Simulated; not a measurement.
# Eu2O2I2, r2SCAN: a self-consistent calculation at fixed positions

Program: an electronic-structure code (development build), plane waves with its own PAW datasets. The cell matches entry 1534199 of the Crystallography Open Database, at 1.042 times its volume per atom.

## Input

Lengths are in Å, energies in eV and positions fractional. Keys for the starting density, mixing and convergence are left out.

```yaml
crystal:
  lattice:
    - [4.0481, 0.0, 0.0]
    - [0.0, 4.0481, 0.0]
    - [0.0, 0.0, 9.312758]
  atoms:
    - { symbol: Eu, position: [0.0, 0.5, 0.12] }
    - { symbol: Eu, position: [0.5, 0.0, 0.88] }
    - { symbol: O, position: [0.0, 0.0, 0.0] }
    - { symbol: O, position: [0.5, 0.5, 0.0] }
    - { symbol: I, position: [0.0, 0.5, 0.675] }
    - { symbol: I, position: [0.5, 0.0, 0.325] }
kpoints:
  mp_grid: { grid: [5, 5, 2], shift: [0.0, 0.0, 0.0] }
magnetization:
  spin_polarized: false
scf:
  occupations: { method: fermi_dirac }
  lower_state_search: "off"
hamiltonian:
  pseudopotentials: { kind: paw }
  xc: r2scan
basis:
  ecutwfc: 500
```

## Result

- Free energy: -33749.2262 eV per cell, -5624.8710 eV per atom (its zero depends on the PAW datasets)
- Energy extrapolated to zero smearing: -33748.9754 eV per cell
- Valence electrons: 80
- k-points at the start of the run: 12
- Spin: not polarised

Electrons near each atom are the smooth valence density's integral over a sphere (radii in Å: Eu 1.40, O 0.95, I 1.40). The spheres may overlap, only waves up to 11 Å⁻¹ are summed, and the values aren't ionic charges.

| Atom | Electrons |
|---|---|
| Eu 1 | 14.72 |
| Eu 2 | 14.72 |
| O 3 | 5.72 |
| O 4 | 5.72 |
| I 5 | 15.12 |
| I 6 | 15.12 |

Long-wave Fourier components of the smooth valence density, as its integral over the cell times exp(-iG·r), in electrons:

| h k l | d, Å | Re | Im |
|---|---|---|---|
| 0 0 1 | 9.313 | 20.1 | 0.00 |
| 0 0 2 | 4.656 | -3.20 | 0.00 |
| 0 1 1 | 3.712 | 0.00 | -5.89 |
| 0 1 -1 | 3.712 | 0.00 | 5.89 |
| 1 0 1 | 3.712 | 0.00 | 5.89 |
| 1 0 -1 | 3.712 | 0.00 | -5.89 |
| 0 0 3 | 3.104 | 17.3 | 0.00 |
| 0 1 2 | 3.055 | 0.00 | 36.0 |
| 0 1 -2 | 3.055 | 0.00 | -36.0 |
| 1 0 2 | 3.055 | 0.00 | -36.0 |
| 1 0 -2 | 3.055 | 0.00 | 36.0 |
| 1 1 0 | 2.862 | -28.8 | 0.00 |
| 1 -1 0 | 2.862 | -28.8 | 0.00 |
| 1 1 1 | 2.736 | 4.16 | 0.00 |

A later search on this cell and these settings reached a state 233 meV per atom lower, so the state above isn't the ground state.
